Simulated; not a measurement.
# Mg8Ba4, r2SCAN: a self-consistent calculation at fixed positions

Program: an electronic-structure code (development build), plane waves with its own PAW datasets. The cell is a crystal's, with a point defect. It was generated, and needn't be a real material.

## Input

Lengths are in Å, energies in eV and positions fractional. Keys for the starting density, mixing and convergence are left out.

```yaml
crystal:
  lattice:
    - [6.769804, 0.060094, -0.013598]
    - [-3.332859, 5.680508, 0.054375]
    - [-0.021609, 0.087301, 10.584245]
  atoms:
    - { symbol: Mg, position: [0.662432, 0.320917, 0.051236] }
    - { symbol: Ba, position: [0.334513, 0.665928, 0.55758] }
    - { symbol: Ba, position: [0.667385, 0.338645, 0.445531] }
    - { symbol: Ba, position: [0.335354, 0.655117, 0.949506] }
    - { symbol: Mg, position: [0.168608, 0.315595, 0.258302] }
    - { symbol: Mg, position: [0.846334, 0.168863, 0.7456] }
    - { symbol: Ba, position: [0.663178, 0.838248, 0.247958] }
    - { symbol: Mg, position: [0.845102, 0.685621, 0.747932] }
    - { symbol: Mg, position: [0.140095, 0.83122, 0.255851] }
    - { symbol: Mg, position: [0.32276, 0.173667, 0.743597] }
    - { symbol: Mg, position: [0.000207, 0.000827, 0.0037] }
    - { symbol: Mg, position: [0.006561, 0.004215, 0.494181] }
kpoints:
  mp_grid: { grid: [3, 3, 2], shift: [0.5, 0.5, 0.5] }
magnetization:
  spin_polarized: false
scf:
  occupations: { method: fermi_dirac }
  lower_state_search: "off"
hamiltonian:
  pseudopotentials: { kind: paw }
  xc: r2scan
basis:
  ecutwfc: 500
```

## Result

- Free energy: -39268.4985 eV per cell, -3272.3749 eV per atom (its zero depends on the PAW datasets)
- Energy extrapolated to zero smearing: -39268.3290 eV per cell
- Valence electrons: 120
- k-points at the start of the run: 9
- Spin: not polarised

Electrons near each atom are the smooth valence density's integral over a sphere (radii in Å: Mg 1.40, Ba 1.40). The spheres may overlap, only waves up to 11 Å⁻¹ are summed, and the values aren't ionic charges.

| Atom | Electrons |
|---|---|
| Mg 1 | 8.65 |
| Ba 2 | 7.38 |
| Ba 3 | 7.37 |
| Ba 4 | 7.34 |
| Mg 5 | 8.85 |
| Mg 6 | 8.77 |
| Ba 7 | 7.46 |
| Mg 8 | 8.77 |
| Mg 9 | 8.84 |
| Mg 10 | 8.78 |
| Mg 11 | 8.79 |
| Mg 12 | 8.87 |

Long-wave Fourier components of the smooth valence density, as its integral over the cell times exp(-iG·r), in electrons:

| h k l | d, Å | Re | Im |
|---|---|---|---|
| 0 0 1 | 10.583 | -0.74 | -0.01 |
| 1 0 0 | 5.869 | 14.8 | -0.72 |
| 1 -1 0 | 5.777 | 14.6 | -2.62 |
| 0 1 0 | 5.709 | 12.1 | -4.12 |
| 0 0 2 | 5.292 | -10.2 | -1.34 |
| 1 0 1 | 5.143 | -8.85 | 2.01 |
| 1 0 -1 | 5.122 | 5.23 | 3.31 |
| 1 -1 -1 | 5.097 | -4.53 | -1.73 |
| 0 1 1 | 5.060 | 3.57 | -1.43 |
| 1 -1 1 | 5.045 | 1.57 | 0.04 |
| 0 1 -1 | 4.990 | -5.27 | -1.68 |
| 1 0 2 | 3.940 | -2.86 | 6.48 |
| 1 -1 -2 | 3.926 | -1.36 | -0.96 |
| 1 0 -2 | 3.921 | -7.37 | 2.41 |

This state isn't known to be the ground state.
